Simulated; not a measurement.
# Ag4Tl2S4, B3LYP: a self-consistent calculation at fixed positions

Program: an electronic-structure code (development build), plane waves with its own PAW datasets. The cell is a known structure type with other elements put in, then strained and with its atoms displaced. It was generated, and needn't be a real material.

## Input

Lengths are in Å, energies in eV and positions fractional. Keys for the starting density, mixing and convergence are left out.

```yaml
crystal:
  lattice:
    - [4.098201, 0.009652, 0.007885]
    - [0.019128, 8.079009, -0.045147]
    - [-1.953254, -0.040102, 6.390625]
  atoms:
    - { symbol: Ag, position: [0.639501, 0.133104, 0.422312] }
    - { symbol: Ag, position: [0.389307, 0.642835, 0.077137] }
    - { symbol: Ag, position: [0.370897, 0.837625, 0.58938] }
    - { symbol: Ag, position: [0.597135, 0.343562, 0.902605] }
    - { symbol: Tl, position: [0.010278, 0.992036, 0.006407] }
    - { symbol: Tl, position: [0.016337, 0.497253, 0.494095] }
    - { symbol: S, position: [0.205755, 0.384845, 0.225973] }
    - { symbol: S, position: [0.810635, 0.86731, 0.26813] }
    - { symbol: S, position: [0.809211, 0.625684, 0.770428] }
    - { symbol: S, position: [0.18749, 0.127738, 0.730519] }
kpoints:
  mp_grid: { grid: [3, 1, 2], shift: [0, 0, 0] }
magnetization:
  spin_polarized: false
scf:
  occupations: { method: methfessel_paxton, width: 0.0613 }
hamiltonian:
  pseudopotentials: { kind: paw }
  xc: b3lyp
basis:
  ecutwfc: 420
```

## Result

The hybrid ran on the mesh above. Its free energy and density were then corrected to a 5×3×3 mesh, by adding the change that a BLYP run showed between the two meshes.

- Free energy: -56960.0153 eV per cell, -5696.0015 eV per atom (its zero depends on the PAW datasets)
- Valence electrons: 126
- k-points at the start of the run: 4
- Spin: not polarised

Electrons near each atom are the smooth valence density's integral over a sphere (radii in Å: Ag 1.40, Tl 1.40, S 1.32). The spheres may overlap, only waves up to 11 Å⁻¹ are summed, and the values aren't ionic charges.

| Atom | Electrons |
|---|---|
| Ag 1 | 18.00 |
| Ag 2 | 18.05 |
| Ag 3 | 18.01 |
| Ag 4 | 18.02 |
| Tl 5 | 11.39 |
| Tl 6 | 11.39 |
| S 7 | 5.39 |
| S 8 | 5.41 |
| S 9 | 5.34 |
| S 10 | 5.38 |

Long-wave Fourier components of the smooth valence density, as its integral over the cell times exp(-iG·r), in electrons:

| h k l | d, Å | Re | Im |
|---|---|---|---|
| 0 1 0 | 8.079 | -0.20 | 1.82 |
| 0 0 1 | 6.394 | -0.24 | 2.12 |
| 0 1 -1 | 5.041 | -15.8 | 0.53 |
| 0 1 1 | 4.987 | -13.6 | -1.01 |
| 0 2 0 | 4.039 | 0.19 | -1.16 |
| 1 0 0 | 3.921 | -20.5 | -1.92 |
| 1 0 -1 | 3.883 | -4.49 | 0.78 |
| 1 1 0 | 3.530 | 23.7 | 3.61 |
| 1 -1 0 | 3.526 | -19.3 | 3.42 |
| 1 1 -1 | 3.511 | 14.8 | -1.71 |
| 1 -1 -1 | 3.489 | 17.2 | -2.91 |
| 0 2 -1 | 3.432 | 13.3 | 5.96 |
| 0 2 1 | 3.398 | -14.2 | -4.26 |
| 0 0 2 | 3.197 | 28.4 | 0.34 |

This state isn't known to be the ground state.
